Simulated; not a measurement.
# VRh2Sn, a composed functional: a self-consistent calculation at fixed positions

Program: an electronic-structure code (development build), plane waves with its own PAW datasets. The cell matches entry 1522973 of the Crystallography Open Database, at 1.013 times its volume per atom.

## Input

Lengths are in Å, energies in eV and positions fractional. Keys for the starting density, mixing and convergence are left out.

```yaml
crystal:
  lattice:
    - [0.0, 3.109315, 3.109315]
    - [3.109315, 0.0, 3.109315]
    - [3.109315, 3.109315, 0.0]
  atoms:
    - { symbol: V, position: [0.5, 0.5, 0.5] }
    - { symbol: Rh, position: [0.25, 0.25, 0.25] }
    - { symbol: Rh, position: [0.75, 0.75, 0.75] }
    - { symbol: Sn, position: [0.0, 0.0, 0.0] }
kpoints:
  mp_grid: { grid: [5, 5, 5], shift: [0.0, 0.0, 0.0] }
magnetization:
  spin_polarized: false
scf:
  occupations: { method: fermi_dirac, width: 0.015 }
  lower_state_search: "off"
hamiltonian:
  pseudopotentials: { kind: paw }
  xc:
    exchange: { pbe: { weight: 1.0, kappa: 1.085, mu: 0.1001 } }
    correlation: pbe
basis:
  ecutwfc: 420
```

## Result

- Free energy: -21420.4065 eV per cell, -5355.1016 eV per atom (its zero depends on the PAW datasets)
- Energy extrapolated to zero smearing: -21420.4000 eV per cell
- Valence electrons: 61
- k-points at the start of the run: 10
- Spin: not polarised

Electrons near each atom are the smooth valence density's integral over a sphere (radii in Å: V 1.40, Rh 1.40, Sn 1.40). The spheres may overlap, only waves up to 11 Å⁻¹ are summed, and the values aren't ionic charges.

| Atom | Electrons |
|---|---|
| V 1 | 12.20 |
| Rh 2 | 16.44 |
| Rh 3 | 16.44 |
| Sn 4 | 12.59 |

Long-wave Fourier components of the smooth valence density, as the integral over the cell of the density times exp(-iG·r), in electrons:

| h k l | d, Å | Re | Im |
|---|---|---|---|
| 0 1 1 | 3.109 | -5.19 | 0.00 |
| 1 0 1 | 3.109 | -5.19 | 0.00 |
| 1 1 0 | 3.109 | -5.19 | 0.00 |
| 1 -1 0 | 2.199 | 27.4 | 0.00 |
| 0 1 -1 | 2.199 | 27.4 | 0.00 |
| 1 0 -1 | 2.199 | 27.4 | 0.00 |
| 1 1 2 | 2.199 | 27.4 | 0.00 |
| 1 2 1 | 2.199 | 27.4 | 0.00 |
| 2 1 1 | 2.199 | 27.4 | 0.00 |
| 1 -1 1 | 1.875 | -0.45 | 0.00 |
| 1 -1 -1 | 1.875 | -0.45 | 0.00 |
| 2 2 1 | 1.875 | -0.45 | 0.00 |
| 0 1 2 | 1.875 | -0.45 | 0.00 |
| 0 2 1 | 1.875 | -0.45 | 0.00 |

This state isn't known to be the ground state.
